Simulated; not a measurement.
# PTm, a composed functional: a self-consistent calculation at fixed positions

Program: an electronic-structure code (development build), plane waves with its own PAW datasets. The cell is a known structure type with other elements put in, at an estimated volume. It was generated, and needn't be a real material.

## Input

Lengths are in Å, energies in eV and positions fractional. Keys for the starting density, mixing and convergence are left out.

```yaml
crystal:
  lattice:
    - [0.0, 2.866821, 2.866821]
    - [2.866821, 0.0, 2.866821]
    - [2.866821, 2.866821, 0.0]
  atoms:
    - { symbol: P, position: [0.0, 0.0, 0.0] }
    - { symbol: Tm, position: [0.5, 0.5, 0.5] }
kpoints:
  mp_grid: { grid: [3, 3, 3], shift: [0, 0, 0] }
magnetization:
  spin_polarized: false
scf:
  occupations: { method: fermi_dirac }
hamiltonian:
  pseudopotentials: { kind: paw }
  xc:
    exchange: pbe
    correlation: pbe
    exx: [{ coeff: 0.308, omega: 1.128 }, { coeff: 0.033 }]
basis:
  ecutwfc: 420
```

## Result

The hybrid ran on the mesh above. Its free energy and density were then corrected to a 5×5×5 mesh, by adding the change that a PBE run showed between the two meshes.

- Free energy: -13667.3290 eV per cell, -6833.6645 eV per atom (its zero depends on the PAW datasets)
- Valence electrons: 28
- Spin: not polarised

Electrons near each atom are the smooth valence density's integral over a sphere (radii in Å: P 1.39, Tm 1.40). The spheres may overlap, only waves up to 11 Å⁻¹ are summed, and the values aren't ionic charges.

| Atom | Electrons |
|---|---|
| P 1 | 4.50 |
| Tm 2 | 20.72 |

Long-wave Fourier components of the smooth valence density, as its integral over the cell times exp(-iG·r), in electrons:

| h k l | d, Å | Re | Im |
|---|---|---|---|
| 0 0 1 | 3.310 | -14.3 | 0.00 |
| 0 1 0 | 3.310 | -14.3 | 0.00 |
| 1 0 0 | 3.310 | -14.3 | 0.00 |
| 1 1 1 | 3.310 | -14.3 | 0.00 |
| 0 1 1 | 2.867 | 16.9 | 0.00 |
| 1 0 1 | 2.867 | 16.9 | 0.00 |
| 1 1 0 | 2.867 | 16.9 | 0.00 |
| 0 1 -1 | 2.027 | 12.0 | 0.00 |
| 1 0 -1 | 2.027 | 12.0 | 0.00 |
| 1 1 2 | 2.027 | 12.0 | 0.00 |
| 1 -1 0 | 2.027 | 12.0 | 0.00 |
| 1 2 1 | 2.027 | 12.0 | 0.00 |
| 2 1 1 | 2.027 | 12.0 | 0.00 |
| 0 1 2 | 1.729 | -9.95 | 0.00 |

A later search on this cell and these settings reached a state 216 meV per atom lower, so the state above isn't the ground state.
